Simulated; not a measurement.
# ZrCo3B2SnIn3, a composed functional: a self-consistent calculation at fixed positions

Program: an electronic-structure code (development build), plane waves with its own PAW datasets. The cell is a stack of two films. It was generated, and needn't be a real material.

## Input

Lengths are in Å, energies in eV and positions fractional. Keys for the starting density, mixing and convergence are left out.

```yaml
crystal:
  lattice:
    - [4.369136, 0.127458, -0.021038]
    - [0.102998, 3.724958, -0.023654]
    - [-0.041684, -0.057995, 9.399447]
  atoms:
    - { symbol: Zr, position: [0.239904, 0.13116, 0.289879] }
    - { symbol: Co, position: [0.472495, 0.571804, 0.121009] }
    - { symbol: Co, position: [0.983562, 0.544146, 0.098316] }
    - { symbol: Co, position: [0.756808, 0.576002, 0.314667] }
    - { symbol: B, position: [0.288844, 0.049048, 0.038629] }
    - { symbol: B, position: [0.747797, 0.137432, 0.172283] }
    - { symbol: Sn, position: [0.277319, 0.540638, 0.52529] }
    - { symbol: In, position: [0.336306, 0.999203, 0.817773] }
    - { symbol: In, position: [0.815265, 0.523292, 0.832041] }
    - { symbol: In, position: [0.837972, 0.991105, 0.567508] }
kpoints:
  mp_grid: { grid: [4, 5, 2], shift: [0.0, 0.0, 0.0] }
magnetization:
  spin_polarized: false
scf:
  occupations: { method: fermi_dirac, width: 0.0132 }
  lower_state_search: "off"
hamiltonian:
  pseudopotentials: { kind: paw }
  xc: { exchange: r2scan, correlation: pbesol }
basis:
  ecutwfc: 500
```

## Result

- Free energy: -42828.5692 eV per cell, -4282.8569 eV per atom (its zero depends on the PAW datasets)
- Energy extrapolated to zero smearing: -42828.5680 eV per cell
- Valence electrons: 122
- k-points at the start of the run: 22
- Spin: not polarised

Electrons near each atom are the smooth valence density's integral over a sphere (radii in Å: Zr 1.40, Co 1.39, B 1.15, Sn 1.40, In 1.40). The spheres may overlap, only waves up to 11 Å⁻¹ are summed, and the values aren't ionic charges.

| Atom | Electrons |
|---|---|
| Zr 1 | 10.34 |
| Co 2 | 17.65 |
| Co 3 | 17.41 |
| Co 4 | 17.07 |
| B 5 | 2.86 |
| B 6 | 2.89 |
| Sn 7 | 12.55 |
| In 8 | 11.74 |
| In 9 | 11.63 |
| In 10 | 11.66 |

Long-wave Fourier components of the smooth valence density, as its integral over the cell times exp(-iG·r), in electrons:

| h k l | d, Å | Re | Im |
|---|---|---|---|
| 0 0 1 | 9.399 | 7.10 | -21.1 |
| 0 0 2 | 4.699 | -6.38 | -11.6 |
| 1 0 0 | 4.364 | 2.96 | 3.86 |
| 1 0 -1 | 3.971 | -6.43 | -2.86 |
| 1 0 1 | 3.945 | 1.73 | -0.61 |
| 0 1 0 | 3.720 | -30.7 | 13.1 |
| 0 1 -1 | 3.474 | -17.4 | -20.8 |
| 0 1 1 | 3.445 | -9.30 | 26.5 |
| 1 0 -2 | 3.212 | 10.6 | -6.40 |
| 1 0 2 | 3.184 | -0.57 | -9.73 |
| 0 0 3 | 3.133 | -21.2 | -5.00 |
| 0 1 -2 | 2.934 | -8.68 | -8.26 |
| 1 1 0 | 2.914 | -11.0 | -15.4 |
| 0 1 2 | 2.900 | 2.31 | 14.1 |

This state isn't known to be the ground state.
